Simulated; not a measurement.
# TbPd2V2, r2SCAN: a self-consistent calculation at fixed positions

Program: an electronic-structure code (development build), plane waves with its own PAW datasets. The cell is a known structure type with other elements put in, at an estimated volume. It was generated, and needn't be a real material.

## Input

Lengths are in Å, energies in eV and positions fractional. Keys for the starting density, mixing and convergence are left out.

```yaml
crystal:
  lattice:
    - [0.0, 4.07414938, 0.0]
    - [4.07414938, 0.0, 0.0]
    - [2.03707419, 2.03707419, -5.0306127]
  atoms:
    - { symbol: Tb, position: [0.0, 0.0, 0.0] }
    - { symbol: Pd, position: [0.75, 0.25, 0.5] }
    - { symbol: Pd, position: [0.25, 0.75, 0.5] }
    - { symbol: V, position: [0.3814, 0.3814, 0.2372] }
    - { symbol: V, position: [0.6186, 0.6186, 0.7628] }
kpoints:
  mp_grid: { grid: [5, 5, 4], shift: [0.0, 0.0, 0.5] }
magnetization:
  spin_polarized: false
scf:
  occupations: { method: gaussian, width: 0.0199 }
  lower_state_search: standard
hamiltonian:
  pseudopotentials: { kind: paw }
  xc: r2scan
basis:
  ecutwfc: 500
```

## Result

- Free energy: -29756.3594 eV per cell, -5951.2719 eV per atom (its zero depends on the PAW datasets)
- Energy extrapolated to zero smearing: -29756.3589 eV per cell
- Valence electrons: 81
- k-points at the start of the run: 50 (the crystal's symmetry wasn't imposed)
- Spin: not polarised

Electrons near each atom are the smooth valence density's integral over a sphere (radii in Å: Tb 1.40, Pd 1.40, V 1.40). The spheres may overlap, only waves up to 11 Å⁻¹ are summed, and the values aren't ionic charges.

| Atom | Electrons |
|---|---|
| Tb 1 | 16.84 |
| Pd 2 | 17.70 |
| Pd 3 | 17.70 |
| V 4 | 12.59 |
| V 5 | 12.59 |

Long-wave Fourier components of the smooth valence density, as its integral over the cell times exp(-iG·r), in electrons:

| h k l | d, Å | Re | Im |
|---|---|---|---|
| 0 0 1 | 5.031 | -13.2 | 0.00 |
| 0 1 0 | 3.776 | -0.73 | 0.00 |
| 1 0 0 | 3.776 | -0.72 | 0.00 |
| 0 1 1 | 3.776 | -0.73 | 0.00 |
| 1 0 1 | 3.776 | -0.72 | 0.00 |
| 1 -1 0 | 2.881 | 4.84 | 0.00 |
| 1 1 1 | 2.881 | 4.83 | 0.00 |
| 0 1 -1 | 2.589 | 19.2 | 0.00 |
| 1 0 -1 | 2.589 | 19.2 | 0.00 |
| 0 1 2 | 2.589 | 19.2 | 0.00 |
| 1 0 2 | 2.589 | 19.2 | 0.00 |
| 0 0 2 | 2.515 | 15.8 | 0.00 |
| 1 1 0 | 2.500 | 30.7 | 0.00 |
| 1 -1 1 | 2.500 | 30.7 | 0.00 |

This state isn't known to be the ground state.
